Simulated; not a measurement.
# LaO3Mn, a composed functional: a self-consistent calculation at fixed positions

Program: an electronic-structure code (development build), plane waves with its own PAW datasets. The cell is disordered. It was generated, and needn't be a real material.

## Input

Lengths are in Å, energies in eV and positions fractional. Keys for the starting density, mixing and convergence are left out.

```yaml
crystal:
  lattice:
    - [4.189677, 0.247138, 0.819901]
    - [-0.55221, 4.146014, 0.365857]
    - [-0.270693, 0.124408, 3.367339]
  atoms:
    - { symbol: La, position: [0.574559, 0.696948, 0.94911] }
    - { symbol: O, position: [0.107958, 0.910379, 0.702398] }
    - { symbol: O, position: [0.280145, 0.238871, 0.771606] }
    - { symbol: O, position: [0.383613, 0.085365, 0.374756] }
    - { symbol: Mn, position: [0.938277, 0.186284, 0.249213] }
kpoints:
  mp_grid: { grid: [4, 4, 5], shift: [0.0, 0.5, 0.0] }
magnetization:
  spin_polarized: false
scf:
  occupations: { method: fermi_dirac }
  lower_state_search: "off"
hamiltonian:
  pseudopotentials: { kind: paw }
  xc: { exchange: slater, correlation: lyp }
basis:
  ecutwfc: 420
```

## Result

- Free energy: -11456.3281 eV per cell, -2291.2656 eV per atom (its zero depends on the PAW datasets)
- Energy extrapolated to zero smearing: -11456.2140 eV per cell
- Valence electrons: 44
- k-points at the start of the run: 40
- Spin: not polarised

Electrons near each atom are the smooth valence density's integral over a sphere (radii in Å: La 1.40, O 0.95, Mn 1.40). The spheres may overlap, only waves up to 11 Å⁻¹ are summed, and the values aren't ionic charges.

| Atom | Electrons |
|---|---|
| La 1 | 8.45 |
| O 2 | 5.71 |
| O 3 | 5.68 |
| O 4 | 5.71 |
| Mn 5 | 14.77 |

Long-wave Fourier components of the smooth valence density, as the integral over the cell of the density times exp(-iG·r), in electrons:

| h k l | d, Å | Re | Im |
|---|---|---|---|
| 1 0 0 | 4.237 | 4.89 | -3.93 |
| 0 1 0 | 4.150 | 11.6 | -10.2 |
| 0 0 1 | 3.325 | 0.73 | -3.93 |
| 1 -1 0 | 3.077 | 7.38 | 4.03 |
| 1 1 0 | 2.864 | 2.52 | -11.4 |
| 0 1 1 | 2.794 | -14.3 | 0.10 |
| 1 0 1 | 2.788 | 5.92 | -2.12 |
| 1 0 -1 | 2.472 | -8.46 | 8.19 |
| 0 1 -1 | 2.433 | 4.90 | 5.42 |
| 1 1 1 | 2.395 | -5.48 | -5.68 |
| 1 -1 -1 | 2.275 | -7.18 | -0.86 |
| 1 -1 1 | 2.241 | 11.8 | 9.77 |
| 2 0 0 | 2.119 | 4.94 | 5.45 |
| 0 2 0 | 2.075 | -6.95 | -6.66 |

This state isn't known to be the ground state. Spin polarisation was switched off, and a magnetic state may lie much lower.
